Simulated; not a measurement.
# Au4Si2Mg2Se8, a composed functional: a self-consistent calculation at fixed positions

Program: an electronic-structure code (development build), plane waves with its own PAW datasets. The cell is a known structure type with other elements put in, then strained and with its atoms displaced. It was generated, and needn't be a real material.

## Input

Lengths are in Å, energies in eV and positions fractional. Keys for the starting density, mixing and convergence are left out.

```yaml
crystal:
  lattice:
    - [8.107775, -0.000881, -0.00231]
    - [-0.000751, 6.919803, -0.000351]
    - [-0.001887, -0.000336, 6.631288]
  atoms:
    - { symbol: Au, position: [0.261843, 0.188037, 0.489529] }
    - { symbol: Au, position: [0.241913, 0.822882, 0.009062] }
    - { symbol: Au, position: [0.759875, 0.182359, 0.493509] }
    - { symbol: Au, position: [0.764786, 0.827778, 0.99725] }
    - { symbol: Si, position: [0.968876, 0.28997, 0.003829] }
    - { symbol: Si, position: [0.506064, 0.678181, 0.517004] }
    - { symbol: Mg, position: [0.995023, 0.641104, 0.518309] }
    - { symbol: Mg, position: [0.501198, 0.357139, 0.989138] }
    - { symbol: Se, position: [0.222957, 0.190224, 0.121319] }
    - { symbol: Se, position: [0.287627, 0.798209, 0.623492] }
    - { symbol: Se, position: [0.78232, 0.155151, 0.084293] }
    - { symbol: Se, position: [0.725824, 0.871839, 0.622047] }
    - { symbol: Se, position: [0.001168, 0.306846, 0.644106] }
    - { symbol: Se, position: [0.500119, 0.680535, 0.139781] }
    - { symbol: Se, position: [0.005982, 0.624633, 0.126952] }
    - { symbol: Se, position: [0.49144, 0.363764, 0.607643] }
kpoints:
  mp_grid: { grid: [3, 3, 3], shift: [0.5, 0.5, 0.0] }
magnetization:
  spin_polarized: false
scf:
  occupations: { method: fermi_dirac }
  lower_state_search: "off"
hamiltonian:
  pseudopotentials: { kind: paw }
  xc: { exchange: { slater: 0.84, b88: 0.16 }, correlation: pbe }
total_charge: -2
basis:
  ecutwfc: 420
```

## Result

- Free energy: -99264.1206 eV per cell, -6204.0075 eV per atom (its zero depends on the PAW datasets)
- Energy extrapolated to zero smearing: -99264.0104 eV per cell
- Valence electrons: 234
- k-points at the start of the run: 14
- Spin: not polarised

Electrons near each atom are the smooth valence density's integral over a sphere (radii in Å: Au 1.40, Si 1.40, Mg 1.40, Se 1.40). The spheres may overlap, only waves up to 11 Å⁻¹ are summed, and the values aren't ionic charges.

| Atom | Electrons |
|---|---|
| Au 1 | 18.05 |
| Au 2 | 17.99 |
| Au 3 | 18.11 |
| Au 4 | 18.08 |
| Si 5 | 4.40 |
| Si 6 | 3.88 |
| Mg 7 | 9.01 |
| Mg 8 | 9.07 |
| Se 9 | 15.23 |
| Se 10 | 15.32 |
| Se 11 | 15.71 |
| Se 12 | 15.35 |
| Se 13 | 15.37 |
| Se 14 | 15.22 |
| Se 15 | 15.19 |
| Se 16 | 15.37 |

Long-wave Fourier components of the smooth valence density, as its integral over the cell times exp(-iG·r), in electrons:

| h k l | d, Å | Re | Im |
|---|---|---|---|
| 1 0 0 | 8.108 | 2.04 | -0.30 |
| 0 1 0 | 6.920 | 12.6 | -3.57 |
| 0 0 1 | 6.631 | 1.43 | 1.20 |
| 1 -1 0 | 5.264 | 0.22 | 13.2 |
| 1 1 0 | 5.263 | 3.22 | 5.82 |
| 1 0 -1 | 5.135 | 5.53 | 5.68 |
| 1 0 1 | 5.132 | -2.58 | -1.72 |
| 0 1 -1 | 4.788 | 1.34 | 32.0 |
| 0 1 1 | 4.787 | 3.31 | 36.2 |
| 1 -1 -1 | 4.123 | 10.4 | 1.25 |
| 1 1 -1 | 4.123 | 10.1 | -5.65 |
| 1 -1 1 | 4.122 | 1.89 | -3.78 |
| 1 1 1 | 4.122 | 3.50 | 3.66 |
| 2 0 0 | 4.054 | -34.0 | 9.13 |

This state isn't known to be the ground state.
